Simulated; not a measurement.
# Zr2Sb4Cu2, PBE with spin-orbit coupling: a self-consistent calculation at fixed positions

Program: an electronic-structure code (development build), plane waves with its own PAW datasets. The cell is a known structure type with other elements put in, at an estimated volume. It was generated, and needn't be a real material.

## Input

Lengths are in Å, energies in eV and positions fractional. Keys for the starting density, mixing and convergence are left out.

```yaml
crystal:
  lattice:
    - [3.963099, 0.0, 0.0]
    - [0.0, 3.963099, 0.0]
    - [0.0, 0.0, 10.050789]
  atoms:
    - { symbol: Zr, position: [0.25, 0.25, 0.23673] }
    - { symbol: Zr, position: [0.75, 0.75, 0.76327] }
    - { symbol: Sb, position: [0.75, 0.25, 0.0] }
    - { symbol: Sb, position: [0.25, 0.75, 0.0] }
    - { symbol: Sb, position: [0.75, 0.75, 0.33681] }
    - { symbol: Sb, position: [0.25, 0.25, 0.66319] }
    - { symbol: Cu, position: [0.75, 0.25, 0.5] }
    - { symbol: Cu, position: [0.25, 0.75, 0.5] }
kpoints:
  mp_grid: { grid: [5, 5, 2], shift: [0.0, 0.0, 0.5] }
magnetization:
  noncollinear: true
  spin_orbit: true
scf:
  occupations: { method: fermi_dirac }
hamiltonian:
  pseudopotentials: { kind: paw_fr }
  xc: pbe
basis:
  ecutwfc: 420
```

## Result

- Free energy: -47569.7373 eV per cell, -5946.2172 eV per atom (its zero depends on the PAW datasets)
- Energy extrapolated to zero smearing: -47569.6821 eV per cell
- Valence electrons: 122
- k-points at the start of the run: 6
- Spin: spinor wavefunctions, with every site's spin moment under 0.01 μB

Electrons near each atom are the smooth valence density's integral over a sphere (radii in Å: Zr 1.40, Sb 1.40, Cu 1.40). The spheres may overlap, only waves up to 11 Å⁻¹ are summed, and the values aren't ionic charges.

| Atom | Electrons |
|---|---|
| Zr 1 | 10.02 |
| Zr 2 | 10.02 |
| Sb 3 | 13.35 |
| Sb 4 | 13.35 |
| Sb 5 | 13.47 |
| Sb 6 | 13.47 |
| Cu 7 | 18.71 |
| Cu 8 | 18.71 |

Long-wave Fourier components of the smooth valence density, as its integral over the cell times exp(-iG·r), in electrons:

| h k l | d, Å | Re | Im |
|---|---|---|---|
| 0 0 1 | 10.051 | -21.5 | 0.00 |
| 0 0 2 | 5.025 | 29.4 | 0.00 |
| 0 1 1 | 3.687 | 3.21 | 0.00 |
| 0 1 -1 | 3.687 | -3.21 | 0.00 |
| 1 0 1 | 3.687 | 3.21 | 0.00 |
| 1 0 -1 | 3.687 | -3.21 | 0.00 |
| 0 0 3 | 3.350 | 4.79 | 0.00 |
| 0 1 2 | 3.112 | -18.3 | 0.00 |
| 0 1 -2 | 3.112 | 18.3 | 0.00 |
| 1 0 2 | 3.112 | -18.3 | 0.00 |
| 1 0 -2 | 3.112 | 18.3 | 0.00 |
| 1 1 0 | 2.802 | 17.4 | 0.00 |
| 1 -1 0 | 2.802 | -17.4 | 0.00 |
| 1 1 1 | 2.699 | -3.89 | 0.00 |

This state isn't known to be the ground state.
